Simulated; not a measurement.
# Au3In3Y3, a composed functional: a self-consistent calculation at fixed positions

Program: an electronic-structure code (development build), plane waves with its own PAW datasets. The cell is a known structure type with other elements put in, at an estimated volume, with no exact symmetry. It was generated, and needn't be a real material.

## Input

Lengths are in Å, energies in eV and positions fractional. Keys for the starting density, mixing and convergence are left out.

```yaml
crystal:
  lattice:
    - [3.78700618, 6.53045506, -0.0772303]
    - [-4.05225267, 6.6835956, -0.22305114]
    - [0.07542321, -0.08967096, 4.00404956]
  atoms:
    - { symbol: Au, position: [0.004318, 0.997496, 0.506984] }
    - { symbol: In, position: [0.269553, 0.755607, 0.027766] }
    - { symbol: In, position: [0.73923, 0.029072, 0.943401] }
    - { symbol: In, position: [0.026832, 0.248469, 0.966388] }
    - { symbol: "Y", position: [0.592266, 0.409975, 0.454946] }
    - { symbol: "Y", position: [0.45576, 0.979528, 0.544774] }
    - { symbol: "Y", position: [0.034658, 0.569303, 0.505183] }
    - { symbol: Au, position: [0.337502, 0.347679, 0.996905] }
    - { symbol: Au, position: [0.667303, 0.651877, 0.016709] }
kpoints:
  mp_grid: { grid: [3, 3, 5], shift: [0.5, 0.5, 0.0] }
magnetization:
  spin_polarized: false
scf:
  occupations: { method: fermi_dirac }
  lower_state_search: "off"
hamiltonian:
  pseudopotentials: { kind: paw }
  xc: { exchange: b88, correlation: pbe }
basis:
  ecutwfc: 420
```

## Result

- Free energy: -68016.5063 eV per cell, -7557.3896 eV per atom (its zero depends on the PAW datasets)
- Energy extrapolated to zero smearing: -68016.4526 eV per cell
- Valence electrons: 129
- k-points at the start of the run: 23
- Spin: not polarised

Electrons near each atom are the smooth valence density's integral over a sphere (radii in Å: Au 1.40, In 1.40, Y 1.40). The spheres may overlap, only waves up to 11 Å⁻¹ are summed, and the values aren't ionic charges.

| Atom | Electrons |
|---|---|
| Au 1 | 18.00 |
| In 2 | 11.59 |
| In 3 | 11.65 |
| In 4 | 11.56 |
| Y 5 | 8.87 |
| Y 6 | 8.86 |
| Y 7 | 8.82 |
| Au 8 | 18.02 |
| Au 9 | 17.94 |

Long-wave Fourier components of the smooth valence density, as its integral over the cell times exp(-iG·r), in electrons:

| h k l | d, Å | Re | Im |
|---|---|---|---|
| 0 1 0 | 6.851 | 2.15 | -1.72 |
| 1 0 0 | 6.624 | 1.22 | -1.51 |
| 1 1 0 | 6.598 | 7.36 | 0.07 |
| 0 0 1 | 3.999 | 21.2 | 3.20 |
| 1 -1 0 | 3.915 | 22.1 | 9.15 |
| 1 2 0 | 3.900 | 28.9 | 5.96 |
| 2 1 0 | 3.774 | 22.5 | -5.27 |
| 0 1 -1 | 3.538 | -19.5 | -9.06 |
| 1 1 -1 | 3.489 | -9.28 | 1.25 |
| 1 0 1 | 3.436 | -16.5 | 1.32 |
| 0 2 0 | 3.425 | 7.56 | 0.24 |
| 1 0 -1 | 3.411 | -13.9 | -4.32 |
| 0 1 1 | 3.375 | -11.3 | 5.14 |
| 1 1 1 | 3.355 | -13.7 | -6.13 |

This state isn't known to be the ground state.
